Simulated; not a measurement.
# I4Ge2Zr, r2SCAN: a self-consistent calculation at fixed positions

Program: an electronic-structure code (development build), plane waves with its own PAW datasets. The cell is a crystal's, with a point defect. It was generated, and needn't be a real material.

## Input

Lengths are in Å, energies in eV and positions fractional. Keys for the starting density, mixing and convergence are left out.

```yaml
crystal:
  lattice:
    - [6.38033, -0.016519, -0.004865]
    - [-3.204471, 5.515654, -0.020004]
    - [-3.201179, 1.8108, 8.254844]
  atoms:
    - { symbol: I, position: [0.783566, 0.22362, 0.359743] }
    - { symbol: I, position: [0.205235, 0.797247, 0.603422] }
    - { symbol: I, position: [0.928802, 0.06488, 0.803798] }
    - { symbol: I, position: [0.072575, 0.933544, 0.205052] }
    - { symbol: Ge, position: [0.663563, 0.396761, 0.882754] }
    - { symbol: Zr, position: [0.369609, 0.614951, 0.082292] }
    - { symbol: Ge, position: [0.534816, 0.47364, 0.518098] }
kpoints:
  mp_grid: { grid: [4, 4, 2], shift: [0.0, 0.5, 0.0] }
magnetization:
  spin_polarized: false
scf:
  occupations: { method: fermi_dirac }
  lower_state_search: "off"
hamiltonian:
  pseudopotentials: { kind: paw }
  xc: r2scan
total_charge: 1
basis:
  ecutwfc: 500
```

## Result

- Free energy: -42912.2433 eV per cell, -6130.3205 eV per atom (its zero depends on the PAW datasets)
- Energy extrapolated to zero smearing: -42912.1094 eV per cell
- Valence electrons: 107
- k-points at the start of the run: 16
- Spin: not polarised

Electrons near each atom are the smooth valence density's integral over a sphere (radii in Å: I 1.40, Ge 1.40, Zr 1.40). The spheres may overlap, only waves up to 11 Å⁻¹ are summed, and the values aren't ionic charges.

| Atom | Electrons |
|---|---|
| I 1 | 14.92 |
| I 2 | 14.92 |
| I 3 | 14.90 |
| I 4 | 14.89 |
| Ge 5 | 12.22 |
| Zr 6 | 9.45 |
| Ge 7 | 12.17 |

Long-wave Fourier components of the smooth valence density, as its integral over the cell times exp(-iG·r), in electrons:

| h k l | d, Å | Re | Im |
|---|---|---|---|
| 0 0 1 | 8.260 | -7.19 | 2.22 |
| 1 -1 -1 | 5.397 | 10.6 | 3.36 |
| 0 1 0 | 5.385 | 4.22 | -3.74 |
| 1 0 0 | 5.371 | 8.41 | 6.58 |
| 1 -1 0 | 5.058 | 3.41 | -10.2 |
| 1 0 -1 | 5.043 | 7.66 | 4.28 |
| 0 1 1 | 5.017 | 1.70 | -4.43 |
| 0 1 -1 | 4.133 | 2.17 | 3.06 |
| 0 0 2 | 4.130 | -4.04 | 3.40 |
| 1 -1 -2 | 4.121 | 1.98 | 0.95 |
| 1 0 1 | 4.105 | 1.55 | -0.62 |
| 1 -1 1 | 3.697 | 10.5 | 7.73 |
| 1 0 -2 | 3.694 | 11.4 | -5.54 |
| 0 1 2 | 3.669 | 7.06 | 2.87 |

This state isn't known to be the ground state.
